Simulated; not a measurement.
# GaF6, revPBE: a self-consistent calculation at fixed positions

Program: an electronic-structure code (development build), plane waves with its own PAW datasets. The cell is a crystal's, with a point defect. It was generated, and needn't be a real material.

## Input

Lengths are in Å, energies in eV and positions fractional. Keys for the starting density, mixing and convergence are left out.

```yaml
crystal:
  lattice:
    - [5.020905, -0.077953, -0.008715]
    - [-2.577961, 4.432491, -0.045332]
    - [-2.540485, 1.453912, 4.282245]
  atoms:
    - { symbol: Ga, position: [0.510624, 0.526797, 0.463179] }
    - { symbol: F, position: [0.11619, 0.594471, 0.231928] }
    - { symbol: F, position: [0.306854, 0.255036, 0.244701] }
    - { symbol: F, position: [0.775781, 0.878787, 0.288257] }
    - { symbol: F, position: [0.834501, 0.368228, 0.708393] }
    - { symbol: F, position: [0.635741, 0.717696, 0.770906] }
    - { symbol: F, position: [0.23675, 0.131676, 0.778871] }
kpoints:
  mp_grid: { grid: [5, 4, 4], shift: [0.0, 0.5, 0.0] }
magnetization:
  spin_polarized: false
scf:
  occupations: { method: gaussian, width: 0.0171 }
  lower_state_search: "off"
hamiltonian:
  pseudopotentials: { kind: paw }
  xc: revpbe
basis:
  ecutwfc: 420
```

## Result

- Free energy: -8635.7807 eV per cell, -1233.6830 eV per atom (its zero depends on the PAW datasets)
- Energy extrapolated to zero smearing: -8635.7782 eV per cell
- Valence electrons: 55
- k-points at the start of the run: 40
- Spin: not polarised

Electrons near each atom are the smooth valence density's integral over a sphere (radii in Å: Ga 1.40, F 0.96). The spheres may overlap, only waves up to 11 Å⁻¹ are summed, and the values aren't ionic charges.

| Atom | Electrons |
|---|---|
| Ga 1 | 13.88 |
| F 2 | 6.52 |
| F 3 | 6.57 |
| F 4 | 6.63 |
| F 5 | 6.57 |
| F 6 | 6.48 |
| F 7 | 6.39 |

Long-wave Fourier components of the smooth valence density, as its integral over the cell times exp(-iG·r), in electrons:

| h k l | d, Å | Re | Im |
|---|---|---|---|
| 0 0 1 | 4.294 | -10.3 | -2.57 |
| 0 1 0 | 4.186 | -12.1 | 0.25 |
| 1 -1 -1 | 4.168 | -13.1 | 0.87 |
| 1 0 0 | 4.061 | -7.11 | 0.77 |
| 1 -1 0 | 3.656 | 18.1 | 1.54 |
| 1 0 -1 | 3.601 | 15.5 | -2.95 |
| 0 1 1 | 3.590 | 13.7 | 0.64 |
| 0 1 -1 | 2.626 | 4.28 | -2.77 |
| 1 -1 -2 | 2.592 | 2.22 | -10.8 |
| 1 -2 -1 | 2.563 | -5.13 | 1.60 |
| 1 0 1 | 2.560 | 1.21 | -4.86 |
| 2 -1 -1 | 2.510 | -3.41 | -1.52 |
| 1 1 0 | 2.495 | -5.13 | -3.32 |
| 1 -1 1 | 2.233 | -2.98 | -3.32 |

This state isn't known to be the ground state.
